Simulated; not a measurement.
# RhN2C2Se2, PBE: a self-consistent calculation at fixed positions

Program: an electronic-structure code (development build), plane waves with its own PAW datasets. The cell is a known structure type with other elements put in, then strained and with its atoms displaced. It was generated, and needn't be a real material.

## Input

Lengths are in Å, energies in eV and positions fractional. Keys for the starting density, mixing and convergence are left out.

```yaml
crystal:
  lattice:
    - [1.0e-05, 3.830806, -0.000139]
    - [5.561049, -1.915388, -0.00017]
    - [1.962838, 0.000231, -6.220859]
  atoms:
    - { symbol: Rh, position: [0.007839, 0.994943, 0.992753] }
    - { symbol: "N", position: [0.850245, 0.744587, 0.827949] }
    - { symbol: "N", position: [0.124192, 0.271463, 0.171313] }
    - { symbol: C, position: [0.756341, 0.526604, 0.790122] }
    - { symbol: C, position: [0.270595, 0.453301, 0.214268] }
    - { symbol: Se, position: [0.605394, 0.250173, 0.724157] }
    - { symbol: Se, position: [0.32965, 0.756877, 0.232748] }
kpoints:
  mp_grid: { grid: [5, 4, 3], shift: [0.5, 0.0, 0.5] }
magnetization:
  spin_polarized: false
scf:
  occupations: { method: fermi_dirac }
  lower_state_search: "off"
hamiltonian:
  pseudopotentials: { kind: paw }
  xc: pbe
basis:
  ecutwfc: 420
```

## Result

- Free energy: -18607.2798 eV per cell, -2658.1828 eV per atom (its zero depends on the PAW datasets)
- Energy extrapolated to zero smearing: -18607.2142 eV per cell
- Valence electrons: 67
- k-points at the start of the run: 31
- Spin: not polarised

Electrons near each atom are the smooth valence density's integral over a sphere (radii in Å: Rh 1.40, N 1.02, C 1.06, Se 1.40). The spheres may overlap, only waves up to 11 Å⁻¹ are summed, and the values aren't ionic charges.

| Atom | Electrons |
|---|---|
| Rh 1 | 16.28 |
| N 2 | 5.05 |
| N 3 | 5.35 |
| C 4 | 4.38 |
| C 5 | 4.89 |
| Se 6 | 15.38 |
| Se 7 | 15.39 |

Long-wave Fourier components of the smooth valence density, as its integral over the cell times exp(-iG·r), in electrons:

| h k l | d, Å | Re | Im |
|---|---|---|---|
| 0 0 1 | 6.221 | 20.2 | 0.58 |
| 0 1 0 | 5.303 | 7.91 | 0.13 |
| 0 1 1 | 4.814 | 30.0 | 4.32 |
| 1 -1 0 | 3.603 | 0.65 | -4.61 |
| 1 0 0 | 3.603 | 1.62 | -3.35 |
| 0 1 -1 | 3.543 | -5.27 | 3.22 |
| 1 0 1 | 3.266 | -11.9 | -5.47 |
| 1 -1 -1 | 3.266 | -8.88 | -2.42 |
| 0 1 2 | 3.124 | 7.53 | 1.40 |
| 0 0 2 | 3.110 | -18.2 | -4.82 |
| 1 -1 1 | 2.988 | 34.4 | 4.69 |
| 1 0 -1 | 2.988 | 37.9 | 0.33 |
| 0 2 1 | 2.757 | 12.0 | 1.73 |
| 0 2 0 | 2.652 | -13.0 | 2.63 |

This state isn't known to be the ground state.
